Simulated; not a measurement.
# Rb2B2H8, r2SCAN: a self-consistent calculation at fixed positions

Program: an electronic-structure code (development build), plane waves with its own PAW datasets. The cell is strained, with displaced atoms. It was generated, and needn't be a real material.

## Input

Lengths are in Å, energies in eV and positions fractional. Keys for the starting density, mixing and convergence are left out.

```yaml
crystal:
  lattice:
    - [-0.044078, 5.07279, -0.091465]
    - [5.126157, -0.044078, -0.006802]
    - [2.54635, 2.585765, -4.043056]
  atoms:
    - { symbol: Rb, position: [0.232493, 0.228142, 0.538154] }
    - { symbol: Rb, position: [0.781685, 0.752851, 0.477431] }
    - { symbol: B, position: [0.492097, 0.975294, 0.999895] }
    - { symbol: B, position: [0.006873, 0.503834, 0.001661] }
    - { symbol: H, position: [0.463016, 0.195878, 0.848238] }
    - { symbol: H, position: [0.781063, 0.29367, 0.159399] }
    - { symbol: H, position: [0.705723, 0.96635, 0.846095] }
    - { symbol: H, position: [0.045922, 0.529138, 0.162739] }
    - { symbol: H, position: [0.567637, 0.031931, 0.133938] }
    - { symbol: H, position: [0.187301, 0.443951, 0.835984] }
    - { symbol: H, position: [0.30973, 0.813268, 0.145255] }
    - { symbol: H, position: [0.95253, 0.72298, 0.839292] }
kpoints:
  mp_grid: { grid: [4, 4, 5], shift: [0.5, 0.0, 0.5] }
magnetization:
  spin_polarized: false
scf:
  occupations: { method: gaussian, width: 0.0684 }
  lower_state_search: "off"
hamiltonian:
  pseudopotentials: { kind: paw }
  xc: r2scan
basis:
  ecutwfc: 500
```

## Result

- Free energy: -6996.3134 eV per cell, -583.0261 eV per atom (its zero depends on the PAW datasets)
- Energy extrapolated to zero smearing: -6996.3134 eV per cell
- Valence electrons: 32
- k-points at the start of the run: 40
- Spin: not polarised

Electrons near each atom are the smooth valence density's integral over a sphere (radii in Å: Rb 1.40, B 1.15, H 0.66). The spheres may overlap, only waves up to 11 Å⁻¹ are summed, and the values aren't ionic charges.

| Atom | Electrons |
|---|---|
| Rb 1 | 7.57 |
| Rb 2 | 7.54 |
| B 3 | 4.54 |
| B 4 | 4.09 |
| H 5 | 0.89 |
| H 6 | 0.85 |
| H 7 | 0.98 |
| H 8 | 0.95 |
| H 9 | 0.89 |
| H 10 | 0.90 |
| H 11 | 1.09 |
| H 12 | 0.83 |

Long-wave Fourier components of the smooth valence density, as its integral over the cell times exp(-iG·r), in electrons:

| h k l | d, Å | Re | Im |
|---|---|---|---|
| 1 0 1 | 4.351 | 0.25 | -0.02 |
| 0 1 1 | 4.319 | 1.67 | 0.52 |
| 0 1 0 | 4.307 | 1.21 | 0.32 |
| 1 0 0 | 4.212 | 1.68 | -0.05 |
| 0 0 1 | 3.992 | -2.89 | 0.60 |
| 1 -1 0 | 3.636 | 3.01 | -0.63 |
| 1 1 1 | 3.574 | 2.96 | -0.57 |
| 1 -1 1 | 2.720 | -11.3 | 3.55 |
| 1 1 2 | 2.700 | -11.2 | -1.71 |
| 1 -1 -1 | 2.657 | -10.9 | -1.54 |
| 1 1 0 | 2.627 | -10.6 | 1.88 |
| 0 2 1 | 2.563 | 9.29 | 0.84 |
| 2 0 1 | 2.535 | 8.83 | -0.87 |
| 1 0 2 | 2.392 | -1.67 | 0.18 |

This state isn't known to be the ground state.
